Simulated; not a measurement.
# Au4Sb8, PBE: a self-consistent calculation at fixed positions

Program: an electronic-structure code (development build), plane waves with its own PAW datasets. The cell is a known structure type with other elements put in, then strained and with its atoms displaced. It was generated, and needn't be a real material.

## Input

Lengths are in Å, energies in eV and positions fractional. Keys for the starting density, mixing and convergence are left out.

```yaml
crystal:
  lattice:
    - [6.665676, 0.009324, 0.005636]
    - [0.009324, 6.638486, 0.020926]
    - [0.005636, 0.020926, 6.682536]
  atoms:
    - { symbol: Au, position: [0.017351, 0.006807, 0.009012] }
    - { symbol: Au, position: [0.493343, 0.009529, 0.515936] }
    - { symbol: Au, position: [0.465017, 0.536539, 0.027116] }
    - { symbol: Au, position: [0.04692, 0.49307, 0.509307] }
    - { symbol: Sb, position: [0.340185, 0.389541, 0.403896] }
    - { symbol: Sb, position: [0.133733, 0.643351, 0.863528] }
    - { symbol: Sb, position: [0.844699, 0.09955, 0.609893] }
    - { symbol: Sb, position: [0.571463, 0.889951, 0.113888] }
    - { symbol: Sb, position: [0.627433, 0.630928, 0.612587] }
    - { symbol: Sb, position: [0.934627, 0.351862, 0.1344] }
    - { symbol: Sb, position: [0.088758, 0.868853, 0.380325] }
    - { symbol: Sb, position: [0.353277, 0.101448, 0.862722] }
kpoints:
  mp_grid: { grid: [3, 3, 3], shift: [0.5, 0.5, 0.5] }
magnetization:
  spin_polarized: false
scf:
  occupations: { method: fermi_dirac }
  lower_state_search: "off"
hamiltonian:
  pseudopotentials: { kind: paw }
  xc: pbe
basis:
  ecutwfc: 420
```

## Result

- Free energy: -104469.1103 eV per cell, -8705.7592 eV per atom (its zero depends on the PAW datasets)
- Energy extrapolated to zero smearing: -104468.9978 eV per cell
- Valence electrons: 196
- k-points at the start of the run: 14
- Spin: not polarised

Electrons near each atom are the smooth valence density's integral over a sphere (radii in Å: Au 1.40, Sb 1.40). The spheres may overlap, only waves up to 11 Å⁻¹ are summed, and the values aren't ionic charges.

| Atom | Electrons |
|---|---|
| Au 1 | 18.12 |
| Au 2 | 18.08 |
| Au 3 | 17.95 |
| Au 4 | 18.34 |
| Sb 5 | 13.52 |
| Sb 6 | 13.20 |
| Sb 7 | 13.18 |
| Sb 8 | 13.20 |
| Sb 9 | 13.04 |
| Sb 10 | 13.12 |
| Sb 11 | 13.18 |
| Sb 12 | 13.30 |

Long-wave Fourier components of the smooth valence density, as its integral over the cell times exp(-iG·r), in electrons:

| h k l | d, Å | Re | Im |
|---|---|---|---|
| 0 0 1 | 6.682 | -4.85 | 0.79 |
| 1 0 0 | 6.666 | 2.88 | -18.3 |
| 0 1 0 | 6.638 | 5.60 | 4.87 |
| 0 1 1 | 4.724 | 1.80 | 7.73 |
| 1 0 1 | 4.723 | -1.49 | -9.79 |
| 1 0 -1 | 4.715 | 1.10 | -2.03 |
| 1 1 0 | 4.710 | -2.75 | 2.68 |
| 1 -1 0 | 4.697 | -2.71 | 17.3 |
| 0 1 -1 | 4.695 | 7.10 | 0.10 |
| 1 1 1 | 3.860 | 23.7 | -18.7 |
| 1 -1 -1 | 3.849 | 12.1 | 5.67 |
| 1 1 -1 | 3.840 | 29.5 | -11.8 |
| 1 -1 1 | 3.837 | 26.8 | -1.91 |
| 0 0 2 | 3.341 | 54.5 | -10.2 |

This state isn't known to be the ground state.
